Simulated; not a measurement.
# NH3, r2SCAN50: a self-consistent calculation at fixed positions

Program: an electronic-structure code (development build), plane waves with its own PAW datasets. The system is an isolated atom, molecule or cluster in a periodic box.

## Input

Lengths are in Å, energies in eV and positions fractional. Keys for the starting density, mixing and convergence are left out.

```yaml
crystal:
  lattice:
    - [10.863614, 0.0, 0.0]
    - [0.0, 10.726428, 0.0]
    - [0.0, 0.0, 11.055132]
  atoms:
    - { symbol: "N", position: [0.519541233, 0.52070414, 0.480956656] }
    - { symbol: H, position: [0.557654083, 0.448003312, 0.438737009] }
    - { symbol: H, position: [0.442345917, 0.551996688, 0.43468276] }
    - { symbol: H, position: [0.481958598, 0.489100115, 0.56531724] }
kpoints:
  mp_grid: { grid: [1, 1, 1], shift: [0, 0, 0] }
magnetization:
  spin_polarized: false
scf:
  occupations: { method: fixed }
hamiltonian:
  pseudopotentials: { kind: paw }
  xc: r2scan50
basis:
  ecutwfc: 500
```

## Result

- Free energy: -433.0741 eV per cell, -108.2685 eV per atom (its zero depends on the PAW datasets)
- Valence electrons: 8
- k-points at the start of the run: 1
- Spin: not polarised

Electrons near each atom are the smooth valence density's integral over a sphere (radii in Å: N 1.02, H 0.66). The spheres may overlap, only waves up to 11 Å⁻¹ are summed, and the values aren't ionic charges.

| Atom | Electrons |
|---|---|
| N 1 | 5.41 |
| H 2 | 1.00 |
| H 3 | 0.93 |
| H 4 | 0.87 |

Long-wave Fourier components of the smooth valence density, as its integral over the cell times exp(-iG·r), in electrons:

| h k l | d, Å | Re | Im |
|---|---|---|---|
| 0 0 1 | 11.055 | -7.53 | -0.93 |
| 1 0 0 | 10.864 | -7.57 | 0.60 |
| 0 1 0 | 10.726 | -7.57 | 0.68 |
| 1 0 1 | 7.749 | 7.22 | 0.27 |
| 1 0 -1 | 7.749 | 7.04 | -1.44 |
| 0 1 1 | 7.698 | 7.23 | 0.21 |
| 0 1 -1 | 7.698 | 7.03 | -1.51 |
| 1 1 0 | 7.633 | 7.19 | -1.21 |
| 1 -1 0 | 7.633 | 7.15 | 0.08 |
| 1 1 1 | 6.281 | -6.95 | 0.33 |
| 1 1 -1 | 6.281 | -6.59 | 2.01 |
| 1 -1 1 | 6.281 | -6.74 | -0.82 |
| 1 -1 -1 | 6.281 | -6.76 | 0.69 |
| 0 0 2 | 5.528 | 6.27 | 1.63 |

This state isn't known to be the ground state.
